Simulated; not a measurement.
# As2CsH4O8, r2SCAN: a self-consistent calculation at fixed positions

Program: an electronic-structure code (development build), plane waves with its own PAW datasets. The cell is a crystal's, with a point defect. It was generated, and needn't be a real material.

## Input

Lengths are in Å, energies in eV and positions fractional. Keys for the starting density, mixing and convergence are left out.

```yaml
crystal:
  lattice:
    - [0.005052, 5.557818, 3.941233]
    - [-0.030964, -5.547724, 3.926993]
    - [5.749208, 0.013631, -3.953072]
  atoms:
    - { symbol: As, position: [0.001783, 0.997537, 0.997314] }
    - { symbol: As, position: [0.748062, 0.257765, 0.502482] }
    - { symbol: Cs, position: [0.223963, 0.739573, 0.492406] }
    - { symbol: H, position: [0.016553, 0.645392, 0.938942] }
    - { symbol: H, position: [0.716101, 0.100319, 0.079998] }
    - { symbol: H, position: [0.84532, 0.99071, 0.576339] }
    - { symbol: H, position: [0.389619, 0.2601, 0.406896] }
    - { symbol: O, position: [0.202644, 0.273666, 0.219334] }
    - { symbol: O, position: [0.026892, 0.955271, 0.741079] }
    - { symbol: O, position: [0.74, 0.304786, 0.274448] }
    - { symbol: O, position: [0.008337, 0.455901, 0.742207] }
    - { symbol: O, position: [0.028945, 0.787357, 0.058732] }
    - { symbol: O, position: [0.744275, 0.973059, 0.957844] }
    - { symbol: O, position: [0.722504, 0.960934, 0.430015] }
    - { symbol: O, position: [0.532095, 0.277421, 0.540118] }
kpoints:
  mp_grid: { grid: [3, 3, 3], shift: [0.5, 0.5, 0.0] }
magnetization:
  spin_polarized: false
scf:
  occupations: { method: gaussian, width: 0.1039 }
  lower_state_search: "off"
hamiltonian:
  pseudopotentials: { kind: paw }
  xc: r2scan
basis:
  ecutwfc: 500
```

## Result

- Free energy: -20022.7391 eV per cell, -1334.8493 eV per atom (its zero depends on the PAW datasets)
- Energy extrapolated to zero smearing: -20022.6992 eV per cell
- Valence electrons: 91
- k-points at the start of the run: 14
- Spin: not polarised

Electrons near each atom are the smooth valence density's integral over a sphere (radii in Å: As 1.40, Cs 1.40, H 0.66, O 0.95). The spheres may overlap, only waves up to 11 Å⁻¹ are summed, and the values aren't ionic charges.

| Atom | Electrons |
|---|---|
| As 1 | 16.87 |
| As 2 | 16.71 |
| Cs 3 | 6.70 |
| H 4 | 0.99 |
| H 5 | 0.75 |
| H 6 | 1.03 |
| H 7 | 0.88 |
| O 8 | 5.74 |
| O 9 | 5.62 |
| O 10 | 5.70 |
| O 11 | 5.77 |
| O 12 | 5.99 |
| O 13 | 5.95 |
| O 14 | 5.83 |
| O 15 | 6.00 |

Long-wave Fourier components of the smooth valence density, as its integral over the cell times exp(-iG·r), in electrons:

| h k l | d, Å | Re | Im |
|---|---|---|---|
| 0 0 1 | 5.736 | -6.51 | -1.45 |
| 0 1 -1 | 5.619 | 23.2 | 16.0 |
| 1 0 -1 | 5.612 | 22.2 | -17.6 |
| 1 0 0 | 5.604 | 25.3 | 17.4 |
| 0 1 0 | 5.575 | 21.0 | -15.3 |
| 1 -1 0 | 5.553 | -5.30 | -2.12 |
| 1 -1 1 | 4.003 | 29.2 | 1.93 |
| 1 -1 -1 | 3.977 | 27.3 | 2.03 |
| 1 1 -1 | 3.934 | -5.02 | -0.76 |
| 0 1 -2 | 3.298 | 20.8 | -1.85 |
| 1 0 -2 | 3.289 | 6.99 | 18.1 |
| 1 0 1 | 3.284 | 20.6 | -2.99 |
| 0 1 1 | 3.271 | 6.66 | 16.8 |
| 1 1 -2 | 3.254 | 25.1 | 19.2 |

This state isn't known to be the ground state.
